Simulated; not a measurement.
# Co7Mo5Ti, PBE: a self-consistent calculation at fixed positions

Program: an electronic-structure code (development build), plane waves with its own PAW datasets. The cell is a crystal's, with a point defect. It was generated, and needn't be a real material.

## Input

Lengths are in Å, energies in eV and positions fractional. Keys for the starting density, mixing and convergence are left out.

```yaml
crystal:
  lattice:
    - [2.453419, 4.249823, -0.000203]
    - [-2.453963, 4.250137, 4.0e-06]
    - [-0.000189, -2.833525, 8.803571]
  atoms:
    - { symbol: Co, position: [0.081709, 0.064645, 0.820857] }
    - { symbol: Co, position: [0.583885, 0.086994, 0.755226] }
    - { symbol: Co, position: [0.131092, 0.587828, 0.7908] }
    - { symbol: Co, position: [0.378781, 0.911566, 0.232454] }
    - { symbol: Co, position: [0.927453, 0.93889, 0.239794] }
    - { symbol: Co, position: [0.947347, 0.382176, 0.248869] }
    - { symbol: Mo, position: [0.131288, 0.18581, 0.490626] }
    - { symbol: Mo, position: [0.798412, 0.819445, 0.491053] }
    - { symbol: Co, position: [0.991002, 0.992463, 0.998794] }
    - { symbol: Mo, position: [0.469345, 0.453415, 0.353956] }
    - { symbol: Mo, position: [0.565803, 0.510389, 0.628577] }
    - { symbol: Mo, position: [0.284216, 0.380165, 0.036662] }
    - { symbol: Ti, position: [0.640861, 0.642065, 0.935927] }
kpoints:
  mp_grid: { grid: [4, 4, 2], shift: [0.0, 0.0, 0.5] }
magnetization:
  spin_polarized: false
scf:
  occupations: { method: fermi_dirac }
  lower_state_search: "off"
hamiltonian:
  pseudopotentials: { kind: paw }
  xc: pbe
basis:
  ecutwfc: 420
```

## Result

- Free energy: -63160.0617 eV per cell, -4858.4663 eV per atom (its zero depends on the PAW datasets)
- Energy extrapolated to zero smearing: -63159.7521 eV per cell
- Valence electrons: 201
- k-points at the start of the run: 16
- Spin: not polarised

Electrons near each atom are the smooth valence density's integral over a sphere (radii in Å: Co 1.39, Mo 1.40, Ti 1.40). The spheres may overlap, only waves up to 11 Å⁻¹ are summed, and the values aren't ionic charges.

| Atom | Electrons |
|---|---|
| Co 1 | 17.45 |
| Co 2 | 16.90 |
| Co 3 | 17.10 |
| Co 4 | 17.13 |
| Co 5 | 17.19 |
| Co 6 | 17.21 |
| Mo 7 | 12.69 |
| Mo 8 | 12.60 |
| Co 9 | 17.38 |
| Mo 10 | 12.85 |
| Mo 11 | 12.70 |
| Mo 12 | 12.54 |
| Ti 13 | 10.86 |

Long-wave Fourier components of the smooth valence density, as its integral over the cell times exp(-iG·r), in electrons:

| h k l | d, Å | Re | Im |
|---|---|---|---|
| 0 0 1 | 8.803 | 11.2 | -2.87 |
| 0 0 2 | 4.402 | -32.1 | 18.6 |
| 0 1 0 | 4.196 | 18.1 | -3.93 |
| 1 1 -1 | 4.196 | 30.0 | 2.89 |
| 1 0 0 | 4.196 | 23.3 | -7.03 |
| 0 1 -1 | 4.046 | 10.3 | 5.21 |
| 1 1 0 | 4.046 | 11.7 | -1.56 |
| 1 0 -1 | 4.045 | 15.5 | -3.37 |
| 0 1 1 | 3.574 | 13.1 | -0.68 |
| 1 1 -2 | 3.574 | -0.74 | -6.25 |
| 1 0 1 | 3.573 | 17.7 | -19.7 |
| 1 0 -2 | 3.311 | -4.62 | -6.71 |
| 0 1 -2 | 3.311 | -8.03 | -0.08 |
| 1 1 1 | 3.311 | -8.59 | 1.77 |

This state isn't known to be the ground state.
